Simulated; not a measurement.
# Cu4Br4I2, PBE: a self-consistent calculation at fixed positions

Program: an electronic-structure code (development build), plane waves with its own PAW datasets. The cell is a known structure type with other elements put in, then strained and with its atoms displaced. It was generated, and needn't be a real material.

## Input

Lengths are in Å, energies in eV and positions fractional. Keys for the starting density, mixing and convergence are left out.

```yaml
crystal:
  lattice:
    - [-4.333282, 5.645643, -0.024575]
    - [4.36209, -0.002453, 5.618076]
    - [4.325423, 5.639546, 0.025755]
  atoms:
    - { symbol: Cu, position: [0.463175, 0.96503, 0.544395] }
    - { symbol: Cu, position: [0.559296, 0.013163, 0.995201] }
    - { symbol: Cu, position: [0.972307, 0.48119, 0.524346] }
    - { symbol: Cu, position: [0.431196, 0.481506, 0.514061] }
    - { symbol: Br, position: [0.304789, 0.632636, 0.922548] }
    - { symbol: Br, position: [0.93136, 0.859801, 0.301096] }
    - { symbol: Br, position: [0.684165, 0.392613, 0.062667] }
    - { symbol: Br, position: [0.068204, 0.137815, 0.689287] }
    - { symbol: I, position: [0.62199, 0.237111, 0.667882] }
    - { symbol: I, position: [0.381015, 0.781168, 0.343333] }
kpoints:
  mp_grid: { grid: [3, 3, 3], shift: [0.0, 0.0, 0.0] }
magnetization:
  spin_polarized: false
scf:
  occupations: { method: fermi_dirac }
  lower_state_search: "off"
hamiltonian:
  pseudopotentials: { kind: paw }
  xc: pbe
basis:
  ecutwfc: 420
```

## Result

- Free energy: -52654.4396 eV per cell, -5265.4440 eV per atom (its zero depends on the PAW datasets)
- Energy extrapolated to zero smearing: -52654.3135 eV per cell
- Valence electrons: 138
- k-points at the start of the run: 14
- Spin: not polarised

Electrons near each atom are the smooth valence density's integral over a sphere (radii in Å: Cu 1.40, Br 1.40, I 1.40). The spheres may overlap, only waves up to 11 Å⁻¹ are summed, and the values aren't ionic charges.

| Atom | Electrons |
|---|---|
| Cu 1 | 18.66 |
| Cu 2 | 19.51 |
| Cu 3 | 18.91 |
| Cu 4 | 18.67 |
| Br 5 | 6.04 |
| Br 6 | 5.96 |
| Br 7 | 5.96 |
| Br 8 | 6.05 |
| I 9 | 15.79 |
| I 10 | 15.74 |

Long-wave Fourier components of the smooth valence density, as its integral over the cell times exp(-iG·r), in electrons:

| h k l | d, Å | Re | Im |
|---|---|---|---|
| 1 -1 0 | 5.880 | -51.5 | 7.59 |
| 0 1 1 | 5.875 | 52.0 | -1.56 |
| 1 0 0 | 5.833 | -46.8 | -1.83 |
| 0 0 1 | 5.826 | -42.7 | 10.4 |
| 1 0 1 | 5.643 | -4.34 | 10.7 |
| 0 1 0 | 5.593 | 2.72 | -1.23 |
| 1 -1 -1 | 4.329 | -0.62 | 6.53 |
| 1 1 1 | 3.973 | -9.32 | 7.25 |
| 1 -1 1 | 3.972 | 11.1 | -6.30 |
| 1 -2 -1 | 3.443 | -12.1 | 5.01 |
| 2 -1 0 | 3.437 | 37.4 | -17.9 |
| 0 1 2 | 3.432 | -35.6 | 0.48 |
| 1 0 -1 | 3.404 | 9.41 | 16.9 |
| 2 -1 1 | 3.303 | 17.7 | 3.21 |

This state isn't known to be the ground state.
